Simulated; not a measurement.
# SbMn2Na3SeO5, a composed functional: a self-consistent calculation at fixed positions

Program: an electronic-structure code (development build), plane waves with its own PAW datasets. The cell is a crystal's, with a point defect. It was generated, and needn't be a real material.

## Input

Lengths are in Å, energies in eV and positions fractional. Keys for the starting density, mixing and convergence are left out.

```yaml
crystal:
  lattice:
    - [3.101961, 4.9736, -0.249368]
    - [2.884401, -4.847665, 0.238092]
    - [2.037023, 0.320179, -5.55739]
  atoms:
    - { symbol: Sb, position: [0.99294, 0.992445, 0.979016] }
    - { symbol: Mn, position: [0.655675, 0.328742, 0.005731] }
    - { symbol: Mn, position: [0.340922, 0.691434, 0.977215] }
    - { symbol: Na, position: [0.471996, 0.480247, 0.511559] }
    - { symbol: Na, position: [0.809457, 0.174099, 0.502439] }
    - { symbol: Na, position: [0.165022, 0.861301, 0.503814] }
    - { symbol: Se, position: [0.624066, 0.955744, 0.224184] }
    - { symbol: O, position: [0.048356, 0.371793, 0.805543] }
    - { symbol: O, position: [0.355818, 0.038607, 0.792049] }
    - { symbol: O, position: [0.952756, 0.663198, 0.187456] }
    - { symbol: O, position: [0.758732, 0.787247, 0.765302] }
    - { symbol: O, position: [0.26063, 0.236702, 0.204791] }
kpoints:
  mp_grid: { grid: [4, 4, 3], shift: [0.5, 0.5, 0.5] }
magnetization:
  spin_polarized: false
scf:
  occupations: { method: fermi_dirac }
  lower_state_search: "off"
hamiltonian:
  pseudopotentials: { kind: paw }
  xc: { exchange: r2scan, correlation: pbesol }
basis:
  ecutwfc: 500
```

## Result

- Free energy: -27126.4576 eV per cell, -2260.5381 eV per atom (its zero depends on the PAW datasets)
- Energy extrapolated to zero smearing: -27126.2747 eV per cell
- Valence electrons: 118
- k-points at the start of the run: 24
- Spin: not polarised

Electrons near each atom are the smooth valence density's integral over a sphere (radii in Å: Sb 1.40, Mn 1.40, Na 1.40, Se 1.40, O 0.95). The spheres may overlap, only waves up to 11 Å⁻¹ are summed, and the values aren't ionic charges.

| Atom | Electrons |
|---|---|
| Sb 1 | 13.62 |
| Mn 2 | 14.29 |
| Mn 3 | 14.14 |
| Na 4 | 8.35 |
| Na 5 | 8.48 |
| Na 6 | 8.49 |
| Se 7 | 15.79 |
| O 8 | 5.65 |
| O 9 | 5.71 |
| O 10 | 5.68 |
| O 11 | 5.65 |
| O 12 | 5.60 |

Long-wave Fourier components of the smooth valence density, as its integral over the cell times exp(-iG·r), in electrons:

| h k l | d, Å | Re | Im |
|---|---|---|---|
| 0 0 1 | 5.533 | 24.4 | -4.44 |
| 1 -1 0 | 4.889 | -3.63 | 4.60 |
| 1 0 0 | 4.883 | -5.90 | 4.82 |
| 0 1 0 | 4.857 | 15.5 | 2.34 |
| 1 0 1 | 4.528 | 7.29 | 7.99 |
| 0 1 1 | 4.204 | 1.35 | -4.35 |
| 1 -1 1 | 3.859 | -0.06 | 4.25 |
| 1 -1 -1 | 3.495 | -5.96 | -3.86 |
| 0 1 -1 | 3.270 | 0.35 | 8.38 |
| 1 0 -1 | 3.156 | -7.39 | -5.38 |
| 1 1 1 | 2.947 | 13.9 | 7.08 |
| 1 0 2 | 2.875 | 5.34 | -1.92 |
| 2 -1 1 | 2.832 | 15.2 | 7.10 |
| 2 -1 0 | 2.827 | 2.67 | -9.23 |

This state isn't known to be the ground state.
